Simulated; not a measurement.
# RuHg, r2SCAN: a self-consistent calculation at fixed positions

Program: an electronic-structure code (development build), plane waves with its own PAW datasets. The cell is a known structure type with other elements put in, at an estimated volume. It was generated, and needn't be a real material.

## Input

Lengths are in Å, energies in eV and positions fractional. Keys for the starting density, mixing and convergence are left out.

```yaml
crystal:
  lattice:
    - [3.03488555, 0.0, 0.0]
    - [0.0, 3.03488555, 0.0]
    - [0.0, 0.0, 3.19247546]
  atoms:
    - { symbol: Ru, position: [0.5, 0.5, 0.5] }
    - { symbol: Hg, position: [0.0, 0.0, 0.0] }
kpoints:
  mp_grid: { grid: [6, 6, 6], shift: [0.5, 0.5, 0.0] }
magnetization:
  spin_polarized: false
scf:
  occupations: { method: fermi_dirac }
  lower_state_search: "off"
hamiltonian:
  pseudopotentials: { kind: paw }
  xc: r2scan
basis:
  ecutwfc: 500
```

## Result

- Free energy: -19716.7602 eV per cell, -9858.3801 eV per atom (its zero depends on the PAW datasets)
- Energy extrapolated to zero smearing: -19716.7050 eV per cell
- Valence electrons: 36
- k-points at the start of the run: 24
- Spin: not polarised

Electrons near each atom are the smooth valence density's integral over a sphere (radii in Å: Ru 1.40, Hg 1.40). The spheres may overlap, only waves up to 11 Å⁻¹ are summed, and the values aren't ionic charges.

| Atom | Electrons |
|---|---|
| Ru 1 | 15.33 |
| Hg 2 | 19.11 |

Long-wave Fourier components of the smooth valence density, as its integral over the cell times exp(-iG·r), in electrons:

| h k l | d, Å | Re | Im |
|---|---|---|---|
| 0 0 1 | 3.192 | 2.89 | 0.00 |
| 0 1 0 | 3.035 | 2.82 | 0.00 |
| 1 0 0 | 3.035 | 2.82 | 0.00 |
| 0 1 1 | 2.200 | 15.6 | 0.00 |
| 0 1 -1 | 2.200 | 15.6 | 0.00 |
| 1 0 1 | 2.200 | 15.6 | 0.00 |
| 1 0 -1 | 2.200 | 15.6 | 0.00 |
| 1 1 0 | 2.146 | 15.1 | 0.00 |
| 1 -1 0 | 2.146 | 15.1 | 0.00 |
| 1 1 1 | 1.781 | 1.64 | 0.00 |
| 1 1 -1 | 1.781 | 1.64 | 0.00 |
| 1 -1 1 | 1.781 | 1.64 | 0.00 |
| 1 -1 -1 | 1.781 | 1.64 | 0.00 |
| 0 0 2 | 1.596 | 8.67 | 0.00 |

This state isn't known to be the ground state.
